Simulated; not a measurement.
# HPbSCa, r2SCAN50: a self-consistent calculation at fixed positions

Program: an electronic-structure code (development build), plane waves with its own PAW datasets. The cell is a known structure type with other elements put in, at an estimated volume. It was generated, and needn't be a real material.

## Input

Lengths are in Å, energies in eV and positions fractional. Keys for the starting density, mixing and convergence are left out.

```yaml
crystal:
  lattice:
    - [2.305028, 3.99242, 0.0]
    - [-2.305028, 3.99242, 0.0]
    - [0.0, 0.0, 5.222634]
  atoms:
    - { symbol: H, position: [0.6667, 0.6666, 0.964] }
    - { symbol: Pb, position: [0.3333, 0.3334, 0.4465] }
    - { symbol: S, position: [0.6667, 0.6666, 0.6164] }
    - { symbol: Ca, position: [0.0, 0.0, 0.0] }
kpoints:
  mp_grid: { grid: [3, 3, 2], shift: [0, 0, 0] }
magnetization:
  spin_polarized: false
scf:
  occupations: { method: fermi_dirac, width: 0.0499 }
hamiltonian:
  pseudopotentials: { kind: paw }
  xc: r2scan50
basis:
  ecutwfc: 500
```

## Result

The hybrid ran on the mesh above. Its free energy and density were then corrected to a 5×5×4 mesh, by adding the change that an r2SCAN run showed between the two meshes.

- Free energy: -14658.1477 eV per cell, -3664.5369 eV per atom (its zero depends on the PAW datasets)
- Valence electrons: 31
- k-points at the start of the run: 8
- Spin: not polarised

Electrons near each atom are the smooth valence density's integral over a sphere (radii in Å: H 0.66, Pb 1.40, S 1.32, Ca 1.40). The spheres may overlap, only waves up to 11 Å⁻¹ are summed, and the values aren't ionic charges.

| Atom | Electrons |
|---|---|
| H 1 | 0.56 |
| Pb 2 | 11.98 |
| S 3 | 5.24 |
| Ca 4 | 8.21 |

Long-wave Fourier components of the smooth valence density, as its integral over the cell times exp(-iG·r), in electrons:

| h k l | d, Å | Re | Im |
|---|---|---|---|
| 0 0 1 | 5.223 | -5.23 | -0.42 |
| 0 1 0 | 3.992 | -0.48 | -4.29 |
| 1 1 0 | 3.992 | -0.47 | 4.29 |
| 1 0 0 | 3.992 | -0.47 | -4.29 |
| 0 1 1 | 3.172 | 6.23 | 5.50 |
| 0 1 -1 | 3.172 | 14.2 | 4.87 |
| 1 1 1 | 3.172 | 14.1 | -4.87 |
| 1 1 -1 | 3.172 | 6.22 | -5.50 |
| 1 0 1 | 3.172 | 6.22 | 5.50 |
| 1 0 -1 | 3.172 | 14.1 | 4.87 |
| 0 0 2 | 2.611 | 10.5 | 2.05 |
| 1 2 0 | 2.305 | 11.6 | 0.00 |
| 1 -1 0 | 2.305 | 11.6 | 0.00 |
| 2 1 0 | 2.305 | 11.6 | 0.00 |

This state isn't known to be the ground state.
